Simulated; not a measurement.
# Cu4CeAs2, PBE +U: a self-consistent calculation at fixed positions

Program: an electronic-structure code (development build), plane waves with its own PAW datasets. The cell is a known structure type with other elements put in, at an estimated volume. It was generated, and needn't be a real material.

## Input

Lengths are in Å, energies in eV and positions fractional. Keys for the starting density, mixing and convergence are left out.

```yaml
crystal:
  lattice:
    - [4.10970663, 0.0, 0.0]
    - [-2.05485332, 3.55911576, 0.0]
    - [-2.05485332, 1.18637225, 7.58276763]
  atoms:
    - { symbol: Cu, position: [0.4378, 0.5622, 0.3134], spin: 1.0 }
    - { symbol: Cu, position: [0.5622, 0.4378, 0.6866], spin: 1.0 }
    - { symbol: Cu, position: [0.1435, 0.8565, 0.4305], spin: 1.0 }
    - { symbol: Cu, position: [0.8565, 0.1435, 0.5695], spin: 1.0 }
    - { symbol: Ce, position: [0.0, 0.0, 0.0], spin: 1.0 }
    - { symbol: As, position: [0.2493, 0.7507, 0.7479], spin: 0.0 }
    - { symbol: As, position: [0.7507, 0.2493, 0.2521], spin: 0.0 }
kpoints:
  mp_grid: { grid: [5, 5, 3], shift: [0.0, 0.0, 0.5] }
magnetization:
  spin_polarized: true
scf:
  occupations: { method: fermi_dirac, width: 0.1335 }
hamiltonian:
  pseudopotentials: { kind: paw }
  xc: pbe
  hubbard:
    projectors: all-electron-ortho-atomic
    sites: [{ species: Cu, l: d, u: 5.79, j: 0.91 }]
basis:
  ecutwfc: 420
```

## Result

- Free energy: -42789.4681 eV per cell, -6112.7812 eV per atom (its zero depends on the PAW datasets)
- Energy extrapolated to zero smearing: -42789.2836 eV per cell
- Valence electrons: 118
- k-points at the start of the run: 24
- Spin: collinear
- Total spin moment of the cell: about 0.8 μB

Electrons near each atom are the smooth valence density's integral over a sphere (radii in Å: Cu 1.40, Ce 1.40, As 1.40). The spheres may overlap, only waves up to 11 Å⁻¹ are summed, and the values aren't ionic charges. The spin moments are the program's own, from other spheres that don't overlap.

| Atom | Electrons | Spin moment, μB |
|---|---|---|
| Cu 1 | 18.85 | 0.00 |
| Cu 2 | 18.85 | 0.00 |
| Cu 3 | 18.78 | 0.00 |
| Cu 4 | 18.78 | 0.00 |
| Ce 5 | 9.38 | 0.73 |
| As 6 | 14.34 | -0.01 |
| As 7 | 14.34 | -0.01 |

Long-wave Fourier components of the smooth valence density, as its integral over the cell times exp(-iG·r), in electrons:

| h k l | d, Å | Re | Im |
|---|---|---|---|
| 0 0 1 | 7.583 | -37.1 | 0.00 |
| 0 0 2 | 3.791 | -18.4 | 0.00 |
| 0 1 0 | 3.516 | -3.63 | 0.00 |
| 1 0 0 | 3.516 | -3.63 | 0.00 |
| 1 -1 -1 | 3.516 | -3.63 | 0.00 |
| 0 1 1 | 3.397 | -1.45 | 0.00 |
| 1 0 -1 | 3.397 | -1.45 | 0.00 |
| 1 -1 0 | 3.397 | -1.45 | 0.00 |
| 0 1 -1 | 3.017 | -1.18 | 0.00 |
| 1 0 1 | 3.017 | -1.18 | 0.00 |
| 1 -1 -2 | 3.017 | -1.17 | 0.00 |
| 0 1 2 | 2.803 | 9.26 | 0.00 |
| 1 0 -2 | 2.803 | 9.26 | 0.00 |
| 1 -1 1 | 2.803 | 9.25 | 0.00 |

This state isn't known to be the ground state. An open f shell has many self-consistent states, and a run often ends in a higher one.
